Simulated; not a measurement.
# YO6Ba2Nb, a composed functional: a self-consistent calculation at fixed positions

Program: an electronic-structure code (development build), plane waves with its own PAW datasets. The cell is strained, with displaced atoms. It was generated, and needn't be a real material.

## Input

Lengths are in Å, energies in eV and positions fractional. Keys for the starting density, mixing and convergence are left out.

```yaml
crystal:
  lattice:
    - [-0.023931, 4.27348, 4.331038]
    - [4.314885, -0.087123, 4.394231]
    - [4.224694, 4.246481, 0.003068]
  atoms:
    - { symbol: "Y", position: [0.998193, 0.989742, 0.007228] }
    - { symbol: O, position: [0.725591, 0.280563, 0.253016] }
    - { symbol: O, position: [0.258209, 0.74065, 0.270991] }
    - { symbol: O, position: [0.274555, 0.729041, 0.725929] }
    - { symbol: O, position: [0.736558, 0.27252, 0.729486] }
    - { symbol: O, position: [0.267028, 0.266713, 0.718833] }
    - { symbol: O, position: [0.731872, 0.736013, 0.264146] }
    - { symbol: Ba, position: [0.25722, 0.243898, 0.236747] }
    - { symbol: Ba, position: [0.761134, 0.743005, 0.738809] }
    - { symbol: Nb, position: [0.491226, 0.504775, 0.507374] }
kpoints:
  mp_grid: { grid: [4, 4, 4], shift: [0.5, 0.0, 0.0] }
magnetization:
  spin_polarized: false
scf:
  occupations: { method: fermi_dirac, width: 0.0375 }
  lower_state_search: "off"
hamiltonian:
  pseudopotentials: { kind: paw }
  xc: { exchange: { slater: 0.79, b88: 0.21 }, correlation: vwn5 }
basis:
  ecutwfc: 420
```

## Result

- Free energy: -23302.2525 eV per cell, -2330.2252 eV per atom (its zero depends on the PAW datasets)
- Energy extrapolated to zero smearing: -23302.2525 eV per cell
- Valence electrons: 80
- k-points at the start of the run: 32
- Spin: not polarised

Electrons near each atom are the smooth valence density's integral over a sphere (radii in Å: Y 1.40, O 0.95, Ba 1.40, Nb 1.40). The spheres may overlap, only waves up to 11 Å⁻¹ are summed, and the values aren't ionic charges.

| Atom | Electrons |
|---|---|
| Y 1 | 9.00 |
| O 2 | 5.65 |
| O 3 | 5.67 |
| O 4 | 5.72 |
| O 5 | 5.66 |
| O 6 | 5.65 |
| O 7 | 5.66 |
| Ba 8 | 7.32 |
| Ba 9 | 7.32 |
| Nb 10 | 11.96 |

Long-wave Fourier components of the smooth valence density, as the integral over the cell of the density times exp(-iG·r), in electrons:

| h k l | d, Å | Re | Im |
|---|---|---|---|
| 0 1 0 | 5.075 | -5.82 | 0.86 |
| 1 0 0 | 4.978 | -5.27 | -0.41 |
| 1 1 1 | 4.940 | -4.78 | 0.34 |
| 0 0 1 | 4.935 | -5.62 | -0.10 |
| 1 1 0 | 4.360 | 15.9 | 0.42 |
| 1 0 1 | 4.302 | 15.8 | 0.78 |
| 0 1 1 | 4.280 | 16.0 | -2.23 |
| 0 1 -1 | 3.083 | 10.6 | 0.49 |
| 1 2 1 | 3.078 | 10.5 | -0.15 |
| 1 -1 0 | 3.075 | 10.6 | -1.10 |
| 2 1 1 | 3.042 | 10.1 | 0.41 |
| 1 0 -1 | 3.032 | 10.3 | 1.27 |
| 1 1 2 | 2.995 | 9.89 | 0.66 |
| 1 2 0 | 2.649 | -1.28 | 0.79 |

This state isn't known to be the ground state.
